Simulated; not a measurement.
# Ga3Mg3La3, a composed functional: a self-consistent calculation at fixed positions

Program: an electronic-structure code (development build), plane waves with its own PAW datasets. The cell is strained, with displaced atoms. It was generated, and needn't be a real material.

## Input

Lengths are in Å, energies in eV and positions fractional. Keys for the starting density, mixing and convergence are left out.

```yaml
crystal:
  lattice:
    - [7.642037, 0.035246, -0.010301]
    - [-3.790494, 6.601068, -0.021719]
    - [-0.006228, -0.018758, 4.610645]
  atoms:
    - { symbol: Ga, position: [0.30182, 0.659296, 0.472909] }
    - { symbol: Ga, position: [0.688681, 0.330283, 0.459052] }
    - { symbol: Ga, position: [0.016543, 0.015436, 0.993958] }
    - { symbol: Mg, position: [0.276233, 0.013393, 0.534272] }
    - { symbol: Mg, position: [0.763126, 0.768826, 0.504725] }
    - { symbol: Mg, position: [0.982296, 0.24484, 0.490061] }
    - { symbol: La, position: [0.588792, 0.027117, 0.983] }
    - { symbol: La, position: [0.438747, 0.42327, 0.014273] }
    - { symbol: La, position: [0.009157, 0.565465, 0.024823] }
kpoints:
  mp_grid: { grid: [3, 3, 4], shift: [0.5, 0.5, 0.0] }
magnetization:
  spin_polarized: false
scf:
  occupations: { method: fermi_dirac, width: 0.0371 }
  lower_state_search: "off"
hamiltonian:
  pseudopotentials: { kind: paw }
  xc: { exchange: r2scan, correlation: pbe }
basis:
  ecutwfc: 500
```

## Result

- Free energy: -35944.2476 eV per cell, -3993.8053 eV per atom (its zero depends on the PAW datasets)
- Energy extrapolated to zero smearing: -35944.2452 eV per cell
- Valence electrons: 102
- k-points at the start of the run: 19
- Spin: not polarised

Electrons near each atom are the smooth valence density's integral over a sphere (radii in Å: Ga 1.40, Mg 1.40, La 1.40). The spheres may overlap, only waves up to 11 Å⁻¹ are summed, and the values aren't ionic charges.

| Atom | Electrons |
|---|---|
| Ga 1 | 12.09 |
| Ga 2 | 12.20 |
| Ga 3 | 11.96 |
| Mg 4 | 8.90 |
| Mg 5 | 8.82 |
| Mg 6 | 8.98 |
| La 7 | 8.18 |
| La 8 | 8.15 |
| La 9 | 8.21 |

Long-wave Fourier components of the smooth valence density, as its integral over the cell times exp(-iG·r), in electrons:

| h k l | d, Å | Re | Im |
|---|---|---|---|
| 1 0 0 | 6.645 | 5.12 | 0.45 |
| 0 1 0 | 6.618 | 2.97 | -4.40 |
| 1 -1 0 | 6.592 | -3.03 | -0.26 |
| 0 0 1 | 4.611 | -15.1 | -3.76 |
| 1 1 0 | 3.836 | 16.5 | -4.07 |
| 2 -1 0 | 3.821 | 13.8 | 9.09 |
| 1 -2 0 | 3.806 | 18.2 | -7.63 |
| 1 0 -1 | 3.799 | 4.03 | -1.57 |
| 0 1 -1 | 3.797 | 8.44 | -7.58 |
| 1 -1 1 | 3.781 | 12.5 | 2.01 |
| 1 0 1 | 3.777 | 7.49 | -0.99 |
| 1 -1 -1 | 3.775 | 10.6 | -4.12 |
| 0 1 1 | 3.769 | 6.09 | 4.67 |
| 2 0 0 | 3.322 | -2.40 | 0.88 |

This state isn't known to be the ground state.
